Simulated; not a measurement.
# Zr4C2S2, a composed functional: a self-consistent calculation at fixed positions

Program: an electronic-structure code (development build), plane waves with its own PAW datasets. The cell is strained, with displaced atoms. It was generated, and needn't be a real material.

## Input

Lengths are in Å, energies in eV and positions fractional. Keys for the starting density, mixing and convergence are left out.

```yaml
crystal:
  lattice:
    - [1.75086, 2.87838, 0.066899]
    - [-1.75661, 2.881699, 0.102255]
    - [-0.126078, 0.348255, 12.256037]
  atoms:
    - { symbol: Zr, position: [0.365958, 0.331156, 0.107382] }
    - { symbol: Zr, position: [0.680853, 0.662742, 0.612306] }
    - { symbol: Zr, position: [0.325386, 0.336748, 0.405172] }
    - { symbol: Zr, position: [0.642582, 0.687802, 0.89364] }
    - { symbol: C, position: [0.988776, 0.975563, 0.00437] }
    - { symbol: C, position: [0.039934, 0.008227, 0.502238] }
    - { symbol: S, position: [0.699947, 0.641586, 0.254526] }
    - { symbol: S, position: [0.326207, 0.351718, 0.753731] }
kpoints:
  mp_grid: { grid: [4, 4, 1], shift: [0, 0, 0] }
magnetization:
  spin_polarized: false
scf:
  occupations: { method: cold, width: 0.0188 }
hamiltonian:
  pseudopotentials: { kind: paw }
  xc:
    exchange: hjs_pbesol
    correlation: pbesol
    exx: { coeff: 0.167, omega: 0.213 }
basis:
  ecutwfc: 420
```

## Result

The hybrid ran on the mesh above. Its free energy and density were then corrected to a 6×6×2 mesh, by adding the change that a PBEsol run showed between the two meshes.

- Free energy: -18845.0280 eV per cell, -2355.6285 eV per atom (its zero depends on the PAW datasets)
- Valence electrons: 68
- k-points at the start of the run: 10
- Spin: not polarised

Electrons near each atom are the smooth valence density's integral over a sphere (radii in Å: Zr 1.40, C 1.06, S 1.32). The spheres may overlap, only waves up to 11 Å⁻¹ are summed, and the values aren't ionic charges.

| Atom | Electrons |
|---|---|
| Zr 1 | 10.17 |
| Zr 2 | 10.19 |
| Zr 3 | 10.28 |
| Zr 4 | 10.18 |
| C 5 | 3.79 |
| C 6 | 3.87 |
| S 7 | 5.56 |
| S 8 | 5.66 |

Long-wave Fourier components of the smooth valence density, as the integral over the cell of the density times exp(-iG·r), in electrons:

| h k l | d, Å | Re | Im |
|---|---|---|---|
| 0 0 1 | 12.239 | -0.29 | 0.89 |
| 0 0 2 | 6.119 | 7.11 | -0.40 |
| 0 0 3 | 4.080 | -0.94 | -0.99 |
| 0 0 4 | 3.060 | -10.5 | 1.42 |
| 0 1 0 | 2.996 | -9.65 | 0.47 |
| 1 0 0 | 2.993 | -9.98 | 0.04 |
| 0 1 1 | 2.942 | -7.55 | 1.16 |
| 1 0 1 | 2.916 | -8.74 | 0.71 |
| 1 0 -1 | 2.899 | 5.24 | 1.44 |
| 0 1 -1 | 2.879 | 9.02 | 0.80 |
| 1 1 0 | 2.877 | -8.48 | 0.47 |
| 1 1 1 | 2.837 | 9.02 | 0.51 |
| 1 1 -1 | 2.765 | -6.31 | 1.80 |
| 0 1 2 | 2.743 | 3.98 | -0.16 |

This state isn't known to be the ground state.
